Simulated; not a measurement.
# W4Al4B4, PBE: a self-consistent calculation at fixed positions

Program: an electronic-structure code (development build), plane waves with its own PAW datasets. The cell is disordered. It was generated, and needn't be a real material.

## Input

Lengths are in Å, energies in eV and positions fractional. Keys for the starting density, mixing and convergence are left out.

```yaml
crystal:
  lattice:
    - [5.72757, -0.238828, -1.151682]
    - [0.256711, 4.973363, -0.667275]
    - [1.023213, 0.88284, 5.008092]
  atoms:
    - { symbol: W, position: [0.834485, 0.454132, 0.510057] }
    - { symbol: W, position: [0.319833, 0.923182, 0.978206] }
    - { symbol: W, position: [0.737316, 0.967141, 0.737274] }
    - { symbol: W, position: [0.402244, 0.425208, 0.771395] }
    - { symbol: Al, position: [0.698013, 0.827604, 0.207145] }
    - { symbol: Al, position: [0.083554, 0.510432, 0.114101] }
    - { symbol: Al, position: [0.460159, 0.136283, 0.385739] }
    - { symbol: Al, position: [0.246604, 0.74848, 0.426316] }
    - { symbol: B, position: [0.447196, 0.508652, 0.200888] }
    - { symbol: B, position: [0.117636, 0.128101, 0.473892] }
    - { symbol: B, position: [0.060983, 0.699426, 0.755702] }
    - { symbol: B, position: [0.761397, 0.225186, 0.146518] }
kpoints:
  mp_grid: { grid: [3, 4, 4], shift: [0.5, 0.5, 0.5] }
magnetization:
  spin_polarized: false
scf:
  occupations: { method: fermi_dirac }
  lower_state_search: "off"
hamiltonian:
  pseudopotentials: { kind: paw }
  xc: pbe
basis:
  ecutwfc: 420
```

## Result

- Free energy: -44303.7690 eV per cell, -3691.9807 eV per atom (its zero depends on the PAW datasets)
- Energy extrapolated to zero smearing: -44303.6684 eV per cell
- Valence electrons: 80
- k-points at the start of the run: 24
- Spin: not polarised

Electrons near each atom are the smooth valence density's integral over a sphere (radii in Å: W 1.40, Al 1.40, B 1.15). The spheres may overlap, only waves up to 11 Å⁻¹ are summed, and the values aren't ionic charges.

| Atom | Electrons |
|---|---|
| W 1 | 12.68 |
| W 2 | 12.72 |
| W 3 | 12.53 |
| W 4 | 12.61 |
| Al 5 | 3.03 |
| Al 6 | 2.89 |
| Al 7 | 3.33 |
| Al 8 | 3.31 |
| B 9 | 3.07 |
| B 10 | 2.76 |
| B 11 | 3.20 |
| B 12 | 2.72 |

Long-wave Fourier components of the smooth valence density, as its integral over the cell times exp(-iG·r), in electrons:

| h k l | d, Å | Re | Im |
|---|---|---|---|
| 1 0 0 | 5.843 | -8.40 | 1.89 |
| 0 0 1 | 5.181 | -0.74 | 17.3 |
| 0 1 0 | 5.015 | -0.69 | -0.18 |
| 1 0 -1 | 3.888 | -8.04 | -9.65 |
| 1 1 0 | 3.875 | 1.78 | 1.10 |
| 1 0 1 | 3.865 | -11.9 | -19.5 |
| 1 -1 0 | 3.740 | -5.12 | -1.21 |
| 0 1 1 | 3.698 | 11.4 | 8.17 |
| 0 1 -1 | 3.516 | 12.1 | 4.27 |
| 1 1 1 | 3.157 | -9.93 | 1.89 |
| 1 -1 -1 | 3.093 | 4.52 | -5.08 |
| 1 1 -1 | 3.052 | 16.3 | 1.96 |
| 1 -1 1 | 2.974 | -6.19 | 7.13 |
| 2 0 0 | 2.922 | -12.0 | 15.6 |

This state isn't known to be the ground state.
